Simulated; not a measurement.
# PdCl2O2H4, r2SCAN: a self-consistent calculation at fixed positions

Program: an electronic-structure code (development build), plane waves with its own PAW datasets. The cell is a slab in vacuum. It was generated, and needn't be a real material.

## Input

Lengths are in Å, energies in eV and positions fractional. Keys for the starting density, mixing and convergence are left out.

```yaml
crystal:
  lattice:
    - [6.424874, 0.0, 0.0]
    - [-1.2419, 5.724462, 0.0]
    - [0.0, 0.0, 19.40933652]
  atoms:
    - { symbol: Pd, position: [0.720583, 0.97519, 0.56206643] }
    - { symbol: Cl, position: [0.070537, 0.226758, 0.51457624] }
    - { symbol: Cl, position: [0.701317, 0.76323, 0.44144415] }
    - { symbol: O, position: [0.207152, 0.744305, 0.43793357] }
    - { symbol: O, position: [0.577368, 0.252334, 0.51830753] }
    - { symbol: H, position: [0.361711, 0.783824, 0.45051336] }
    - { symbol: H, position: [0.150629, 0.595407, 0.45980653] }
    - { symbol: H, position: [0.42819, 0.230445, 0.51800113] }
    - { symbol: H, position: [0.636318, 0.391123, 0.50452033] }
kpoints:
  mp_grid: { grid: [3, 3, 1], shift: [0.0, 0.0, 0.0] }
magnetization:
  spin_polarized: true
scf:
  occupations: { method: methfessel_paxton, width: 0.0235 }
hamiltonian:
  pseudopotentials: { kind: paw }
  xc: r2scan
efield:
  axis: 3
  dipole_correction: true
basis:
  ecutwfc: 500
```

## Result

- Free energy: -10352.1708 eV per cell, -1150.2412 eV per atom (its zero depends on the PAW datasets)
- Energy extrapolated to zero smearing: -10352.1708 eV per cell
- Valence electrons: 48
- k-points at the start of the run: 5
- Spin: collinear
- Total spin moment of the cell: about 2.0 μB

Electrons near each atom are the smooth valence density's integral over a sphere (radii in Å: Pd 1.40, Cl 1.28, O 0.95, H 0.66). The spheres may overlap, only waves up to 11 Å⁻¹ are summed, and the values aren't ionic charges. The spin moments are the program's own, from other spheres that don't overlap.

| Atom | Electrons | Spin moment, μB |
|---|---|---|
| Pd 1 | 16.75 | 1.00 |
| Cl 2 | 6.11 | 0.20 |
| Cl 3 | 6.05 | 0.28 |
| O 4 | 5.93 | 0.03 |
| O 5 | 6.13 | 0.03 |
| H 6 | 0.98 | 0.00 |
| H 7 | 1.05 | 0.00 |
| H 8 | 1.11 | 0.00 |
| H 9 | 1.35 | 0.00 |

Long-wave Fourier components of the smooth valence density, as its integral over the cell times exp(-iG·r), in electrons:

| h k l | d, Å | Re | Im |
|---|---|---|---|
| 0 0 1 | 19.409 | -45.0 | 2.72 |
| 0 0 2 | 9.705 | 36.8 | -5.06 |
| 0 0 3 | 6.470 | -25.2 | 6.73 |
| 1 0 0 | 6.279 | -3.87 | 14.8 |
| 1 0 1 | 5.974 | -2.68 | -14.7 |
| 1 0 -1 | 5.974 | 9.95 | -12.4 |
| 0 1 0 | 5.724 | 15.5 | 2.37 |
| 0 1 1 | 5.491 | -9.23 | 4.38 |
| 0 1 -1 | 5.491 | -19.2 | -7.18 |
| 1 0 2 | 5.272 | 8.44 | 12.3 |
| 1 0 -2 | 5.272 | -14.4 | 8.06 |
| 0 1 2 | 4.931 | 1.53 | -11.6 |
| 0 1 -2 | 4.931 | 19.7 | 9.16 |
| 0 0 4 | 4.852 | 12.7 | -7.54 |

This state isn't known to be the ground state.
